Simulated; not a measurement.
# Ag4S2Ce3, PBE +U: a self-consistent calculation at fixed positions

Program: an electronic-structure code (development build), plane waves with its own PAW datasets. The cell is a known structure type with other elements put in, at an estimated volume. It was generated, and needn't be a real material.

## Input

Lengths are in Å, energies in eV and positions fractional. Keys for the starting density, mixing and convergence are left out.

```yaml
crystal:
  lattice:
    - [0.0, 4.3558171, 0.0]
    - [4.3558171, 0.0, 0.0]
    - [2.17790855, 2.17790855, -10.6695491]
  atoms:
    - { symbol: Ag, position: [0.9201, 0.4201, 0.1598] }
    - { symbol: Ag, position: [0.4201, 0.9201, 0.1598] }
    - { symbol: Ag, position: [0.0799, 0.5799, 0.8402] }
    - { symbol: Ag, position: [0.5799, 0.0799, 0.8402] }
    - { symbol: S, position: [0.1913, 0.1913, 0.6174] }
    - { symbol: S, position: [0.8087, 0.8087, 0.3826] }
    - { symbol: Ce, position: [0.0, 0.0, 0.0], spin: 1.0 }
    - { symbol: Ce, position: [0.34054, 0.34054, 0.31892], spin: -1.0 }
    - { symbol: Ce, position: [0.65946, 0.65946, 0.68108], spin: 1.0 }
kpoints:
  mp_grid: { grid: [4, 4, 2], shift: [0.5, 0.5, 0.0] }
magnetization:
  spin_polarized: true
scf:
  occupations: { method: fermi_dirac }
hamiltonian:
  pseudopotentials: { kind: paw }
  xc: pbe
  hubbard:
    projectors: all-electron-ortho-atomic
    sites: [{ species: Ce, l: f, u_eff: 2.4 }]
basis:
  ecutwfc: 420
```

## Result

- Free energy: -51892.4775 eV per cell, -5765.8308 eV per atom (its zero depends on the PAW datasets)
- Energy extrapolated to zero smearing: -51892.4338 eV per cell
- Valence electrons: 124
- k-points at the start of the run: 12
- Spin: collinear
- Total spin moment of the cell: about 1.1 μB

Electrons near each atom are the smooth valence density's integral over a sphere (radii in Å: Ag 1.40, S 1.32, Ce 1.40). The spheres may overlap, only waves up to 11 Å⁻¹ are summed, and the values aren't ionic charges. The spin moments are the program's own, from other spheres that don't overlap.

| Atom | Electrons | Spin moment, μB |
|---|---|---|
| Ag 1 | 18.36 | 0.00 |
| Ag 2 | 18.36 | 0.00 |
| Ag 3 | 18.36 | 0.01 |
| Ag 4 | 18.36 | 0.01 |
| S 5 | 5.22 | -0.01 |
| S 6 | 5.22 | 0.00 |
| Ce 7 | 9.66 | 0.95 |
| Ce 8 | 9.41 | -0.97 |
| Ce 9 | 9.41 | 0.97 |

Long-wave Fourier components of the smooth valence density, as its integral over the cell times exp(-iG·r), in electrons:

| h k l | d, Å | Re | Im |
|---|---|---|---|
| 0 0 1 | 10.669 | 32.8 | 0.00 |
| 0 0 2 | 5.335 | -29.5 | 0.00 |
| 0 1 0 | 4.268 | 2.38 | 0.00 |
| 0 1 1 | 4.268 | 2.38 | 0.00 |
| 1 0 0 | 4.268 | 2.38 | 0.00 |
| 1 0 1 | 4.268 | 2.38 | 0.00 |
| 0 1 2 | 3.715 | 12.0 | 0.00 |
| 0 1 -1 | 3.715 | 12.0 | 0.00 |
| 1 0 2 | 3.715 | 12.0 | 0.00 |
| 1 0 -1 | 3.715 | 12.0 | 0.00 |
| 0 0 3 | 3.557 | -34.6 | 0.01 |
| 1 1 1 | 3.080 | -31.5 | 0.00 |
| 1 -1 0 | 3.080 | -31.5 | 0.00 |
| 0 1 3 | 3.048 | 7.30 | 0.00 |

This state isn't known to be the ground state. An open f shell has many self-consistent states, and a run often ends in a higher one.
